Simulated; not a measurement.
# Se4Al2Mn, a composed functional +U: a self-consistent calculation at fixed positions

Program: an electronic-structure code (development build), plane waves with its own PAW datasets. The cell is a known structure type with other elements put in, then strained and with its atoms displaced. It was generated, and needn't be a real material.

## Input

Lengths are in Å, energies in eV and positions fractional. Keys for the starting density, mixing and convergence are left out.

```yaml
crystal:
  lattice:
    - [0.032728, 5.478281, 0.05557]
    - [5.582228, 0.032728, 0.027958]
    - [2.7815, 2.70387, -5.137638]
  atoms:
    - { symbol: Se, position: [0.407863, 0.395063, 0.718835] }
    - { symbol: Se, position: [0.592173, 0.148039, 0.245672] }
    - { symbol: Se, position: [0.886197, 0.867979, 0.708455] }
    - { symbol: Se, position: [0.097272, 0.601054, 0.289168] }
    - { symbol: Al, position: [0.770168, 0.24469, 0.487068] }
    - { symbol: Al, position: [0.522773, 0.516071, 0.969923] }
    - { symbol: Mn, position: [0.002559, 0.002269, 0.010762] }
kpoints:
  mp_grid: { grid: [4, 4, 4], shift: [0.0, 0.0, 0.5] }
magnetization:
  spin_polarized: false
scf:
  occupations: { method: fermi_dirac }
  lower_state_search: "off"
hamiltonian:
  pseudopotentials: { kind: paw }
  xc: { exchange: r2scan, correlation: pbe }
  hubbard:
    projectors: all-electron-ortho-atomic
    sites: [{ species: Mn, l: d, u_eff: 3.72 }]
basis:
  ecutwfc: 500
```

## Result

- Free energy: -26895.9274 eV per cell, -3842.2753 eV per atom (its zero depends on the PAW datasets)
- Energy extrapolated to zero smearing: -26895.8709 eV per cell
- Valence electrons: 85
- k-points at the start of the run: 32
- Spin: not polarised

Electrons near each atom are the smooth valence density's integral over a sphere (radii in Å: Se 1.40, Al 1.40, Mn 1.40). The spheres may overlap, only waves up to 11 Å⁻¹ are summed, and the values aren't ionic charges.

| Atom | Electrons |
|---|---|
| Se 1 | 15.31 |
| Se 2 | 15.35 |
| Se 3 | 15.35 |
| Se 4 | 15.31 |
| Al 5 | 2.68 |
| Al 6 | 2.50 |
| Mn 7 | 14.14 |

Eigenvalues of the Hubbard occupation matrices (for one spin):

- Mn 7 3d: 0.08 0.10 0.65 0.99 0.99

Long-wave Fourier components of the smooth valence density, as its integral over the cell times exp(-iG·r), in electrons:

| h k l | d, Å | Re | Im |
|---|---|---|---|
| 0 0 1 | 5.178 | 3.57 | -0.96 |
| 0 1 0 | 4.934 | 6.86 | -2.73 |
| 0 1 1 | 4.894 | 9.04 | -2.15 |
| 1 0 0 | 4.882 | 10.0 | 2.62 |
| 1 0 1 | 4.802 | 6.20 | -1.94 |
| 1 1 1 | 3.932 | 12.0 | -0.29 |
| 1 -1 0 | 3.887 | 12.3 | -6.99 |
| 1 1 0 | 3.164 | 11.4 | 43.6 |
| 1 -1 -1 | 3.120 | 11.0 | -42.4 |
| 1 1 2 | 3.100 | 16.9 | -44.8 |
| 1 -1 1 | 3.098 | 6.92 | 42.9 |
| 0 1 -1 | 2.949 | 15.6 | -2.35 |
| 1 0 -1 | 2.947 | 8.20 | 1.86 |
| 0 1 2 | 2.923 | 10.6 | -4.57 |

This state isn't known to be the ground state.
